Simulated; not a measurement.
# LaF, a composed functional: a self-consistent calculation at fixed positions

Program: an electronic-structure code (development build), plane waves with its own PAW datasets. The cell is a known structure type with other elements put in, at an estimated volume. It was generated, and needn't be a real material.

## Input

Lengths are in Å, energies in eV and positions fractional. Keys for the starting density, mixing and convergence are left out.

```yaml
crystal:
  lattice:
    - [0.0, 2.527068, 2.527068]
    - [2.527068, 0.0, 2.527068]
    - [2.527068, 2.527068, 0.0]
  atoms:
    - { symbol: La, position: [0.0, 0.0, 0.0] }
    - { symbol: F, position: [0.5, 0.5, 0.5] }
kpoints:
  mp_grid: { grid: [6, 6, 6], shift: [0.0, 0.0, 0.0] }
magnetization:
  spin_polarized: false
scf:
  occupations: { method: fermi_dirac }
  lower_state_search: "off"
hamiltonian:
  pseudopotentials: { kind: paw }
  xc:
    exchange: { pbe: { weight: 1.0, kappa: 0.564, mu: 0.2784 } }
    correlation: lyp
basis:
  ecutwfc: 420
```

## Result

- Free energy: -7104.9128 eV per cell, -3552.4564 eV per atom (its zero depends on the PAW datasets)
- Energy extrapolated to zero smearing: -7104.8981 eV per cell
- Valence electrons: 18
- k-points at the start of the run: 16
- Spin: not polarised

Electrons near each atom are the smooth valence density's integral over a sphere (radii in Å: La 1.40, F 0.96). The spheres may overlap, only waves up to 11 Å⁻¹ are summed, and the values aren't ionic charges.

| Atom | Electrons |
|---|---|
| La 1 | 8.52 |
| F 2 | 6.79 |

Long-wave Fourier components of the smooth valence density, as its integral over the cell times exp(-iG·r), in electrons:

| h k l | d, Å | Re | Im |
|---|---|---|---|
| 0 0 1 | 2.918 | -1.45 | 0.00 |
| 0 1 0 | 2.918 | -1.45 | 0.00 |
| 1 0 0 | 2.918 | -1.45 | 0.00 |
| 1 1 1 | 2.918 | -1.45 | 0.00 |
| 0 1 1 | 2.527 | 7.70 | 0.00 |
| 1 0 1 | 2.527 | 7.70 | 0.00 |
| 1 1 0 | 2.527 | 7.70 | 0.00 |
| 0 1 -1 | 1.787 | 4.38 | 0.00 |
| 1 0 -1 | 1.787 | 4.38 | 0.00 |
| 1 1 2 | 1.787 | 4.38 | 0.00 |
| 1 2 1 | 1.787 | 4.38 | 0.00 |
| 1 -1 0 | 1.787 | 4.38 | 0.00 |
| 2 1 1 | 1.787 | 4.38 | 0.00 |
| 0 1 2 | 1.524 | -2.62 | 0.00 |

This state isn't known to be the ground state.
